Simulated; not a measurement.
# O2CeRb, a composed functional: a self-consistent calculation at fixed positions

Program: an electronic-structure code (development build), plane waves with its own PAW datasets. The cell is a known structure type with other elements put in, then strained and with its atoms displaced. It was generated, and needn't be a real material.

## Input

Lengths are in Å, energies in eV and positions fractional. Keys for the starting density, mixing and convergence are left out.

```yaml
crystal:
  lattice:
    - [3.449864, 0.034272, -0.029214]
    - [-1.695252, 3.006514, 0.02601]
    - [-1.769797, 1.015429, 6.624731]
  atoms:
    - { symbol: O, position: [0.237592, 0.756878, 0.668129] }
    - { symbol: O, position: [0.788504, 0.221304, 0.337953] }
    - { symbol: Ce, position: [0.513191, 0.49952, 0.507212] }
    - { symbol: Rb, position: [0.992834, 0.994812, 0.002133] }
kpoints:
  mp_grid: { grid: [4, 4, 2], shift: [0, 0, 0] }
magnetization:
  spin_polarized: false
scf:
  occupations: { method: fermi_dirac, width: 0.0266 }
hamiltonian:
  pseudopotentials: { kind: paw }
  xc: { exchange: pbe, correlation: pbe, exx: { coeff: 0.4 } }
basis:
  ecutwfc: 420
```

## Result

The hybrid ran on the mesh above. Its free energy and density were then corrected to a 6×6×3 mesh, by adding the change that a PBE run showed between the two meshes.

- Free energy: -10988.5939 eV per cell, -2747.1485 eV per atom (its zero depends on the PAW datasets)
- Valence electrons: 33
- k-points at the start of the run: 20
- Spin: not polarised

Electrons near each atom are the smooth valence density's integral over a sphere (radii in Å: O 0.95, Ce 1.40, Rb 1.40). The spheres may overlap, only waves up to 11 Å⁻¹ are summed, and the values aren't ionic charges.

| Atom | Electrons |
|---|---|
| O 1 | 5.80 |
| O 2 | 5.77 |
| Ce 3 | 9.57 |
| Rb 4 | 7.52 |

Long-wave Fourier components of the smooth valence density, as its integral over the cell times exp(-iG·r), in electrons:

| h k l | d, Å | Re | Im |
|---|---|---|---|
| 0 0 1 | 6.606 | -8.10 | 0.44 |
| 0 0 2 | 3.303 | 5.18 | -0.43 |
| 0 1 0 | 2.985 | 0.65 | 0.18 |
| 1 0 0 | 2.982 | 1.13 | 0.45 |
| 1 -1 -1 | 2.946 | 2.05 | -0.04 |
| 1 0 -1 | 2.899 | -0.14 | 0.61 |
| 0 1 1 | 2.898 | 0.00 | -0.52 |
| 1 -1 0 | 2.831 | -0.51 | 0.97 |
| 0 1 -1 | 2.572 | 13.2 | 0.90 |
| 1 -1 -2 | 2.568 | 12.4 | -0.49 |
| 1 0 1 | 2.567 | 12.9 | -0.97 |
| 1 0 -2 | 2.416 | 6.07 | -0.08 |
| 0 1 2 | 2.413 | 6.29 | 0.46 |
| 1 -1 1 | 2.356 | 5.42 | -0.56 |

This state isn't known to be the ground state.
